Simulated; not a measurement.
# Al2V4O8, PBE: a self-consistent calculation at fixed positions

Program: an electronic-structure code (development build), plane waves with its own PAW datasets. The cell is a crystal's, with a point defect. It was generated, and needn't be a real material.

## Input

Lengths are in Å, energies in eV and positions fractional. Keys for the starting density, mixing and convergence are left out.

```yaml
crystal:
  lattice:
    - [0.02967, 4.24231, 4.089672]
    - [4.040266, 0.097317, 4.022025]
    - [4.164047, 4.298444, -0.026463]
  atoms:
    - { symbol: Al, position: [0.012576, 0.99941, 0.969439] }
    - { symbol: V, position: [0.268193, 0.219304, 0.264339], spin: 2.0 }
    - { symbol: V, position: [0.628954, 0.628399, 0.620821], spin: 2.0 }
    - { symbol: Al, position: [0.117892, 0.622196, 0.622932] }
    - { symbol: V, position: [0.629411, 0.638886, 0.123067], spin: 2.0 }
    - { symbol: V, position: [0.628465, 0.10894, 0.641905], spin: 2.0 }
    - { symbol: O, position: [0.358208, 0.390569, 0.382965] }
    - { symbol: O, position: [0.386859, 0.872351, 0.867083] }
    - { symbol: O, position: [0.371723, 0.378819, 0.879175] }
    - { symbol: O, position: [0.877884, 0.374815, 0.857511] }
    - { symbol: O, position: [0.896302, 0.36449, 0.357831] }
    - { symbol: O, position: [0.894772, 0.87421, 0.85413] }
    - { symbol: O, position: [0.379146, 0.866069, 0.377165] }
    - { symbol: O, position: [0.866181, 0.8717, 0.378653] }
kpoints:
  mp_grid: { grid: [4, 4, 4], shift: [0.0, 0.0, 0.0] }
magnetization:
  spin_polarized: true
scf:
  occupations: { method: fermi_dirac, width: 0.0118 }
hamiltonian:
  pseudopotentials: { kind: paw }
  xc: pbe
basis:
  ecutwfc: 420
```

## Result

- Free energy: -17274.7576 eV per cell, -1233.9113 eV per atom (its zero depends on the PAW datasets)
- Energy extrapolated to zero smearing: -17274.7569 eV per cell
- Valence electrons: 106
- k-points at the start of the run: 36
- Spin: collinear
- Total spin moment of the cell: about 4.0 μB

Electrons near each atom are the smooth valence density's integral over a sphere (radii in Å: Al 1.40, V 1.40, O 0.95). The spheres may overlap, only waves up to 11 Å⁻¹ are summed, and the values aren't ionic charges. The spin moments are the program's own, from other spheres that don't overlap.

| Atom | Electrons | Spin moment, μB |
|---|---|---|
| Al 1 | 4.01 | 0.00 |
| V 2 | 14.25 | 0.97 |
| V 3 | 12.86 | 1.65 |
| Al 4 | 2.90 | 0.01 |
| V 5 | 12.66 | 1.75 |
| V 6 | 12.83 | -1.62 |
| O 7 | 5.80 | 0.01 |
| O 8 | 5.85 | 0.00 |
| O 9 | 5.77 | 0.01 |
| O 10 | 5.83 | 0.01 |
| O 11 | 5.78 | -0.02 |
| O 12 | 5.88 | 0.01 |
| O 13 | 5.96 | -0.01 |
| O 14 | 5.77 | 0.01 |

Long-wave Fourier components of the smooth valence density, as the integral over the cell of the density times exp(-iG·r), in electrons:

| h k l | d, Å | Re | Im |
|---|---|---|---|
| 0 0 1 | 4.841 | -8.31 | -0.10 |
| 1 1 1 | 4.797 | -7.48 | 3.15 |
| 1 0 0 | 4.756 | -19.7 | 10.6 |
| 0 1 0 | 4.651 | -4.12 | 0.25 |
| 1 0 1 | 4.219 | -10.6 | -6.88 |
| 0 1 1 | 4.084 | -8.52 | 7.99 |
| 1 1 0 | 4.068 | -11.6 | -9.64 |
| 1 1 2 | 2.991 | 0.50 | 0.61 |
| 2 1 1 | 2.944 | 16.4 | -0.46 |
| 1 0 -1 | 2.917 | 16.3 | 0.27 |
| 0 1 -1 | 2.913 | 0.56 | -0.23 |
| 1 -1 0 | 2.882 | 15.9 | 1.42 |
| 1 2 1 | 2.849 | 0.34 | 0.11 |
| 2 1 2 | 2.556 | 3.68 | -12.2 |

This state isn't known to be the ground state.
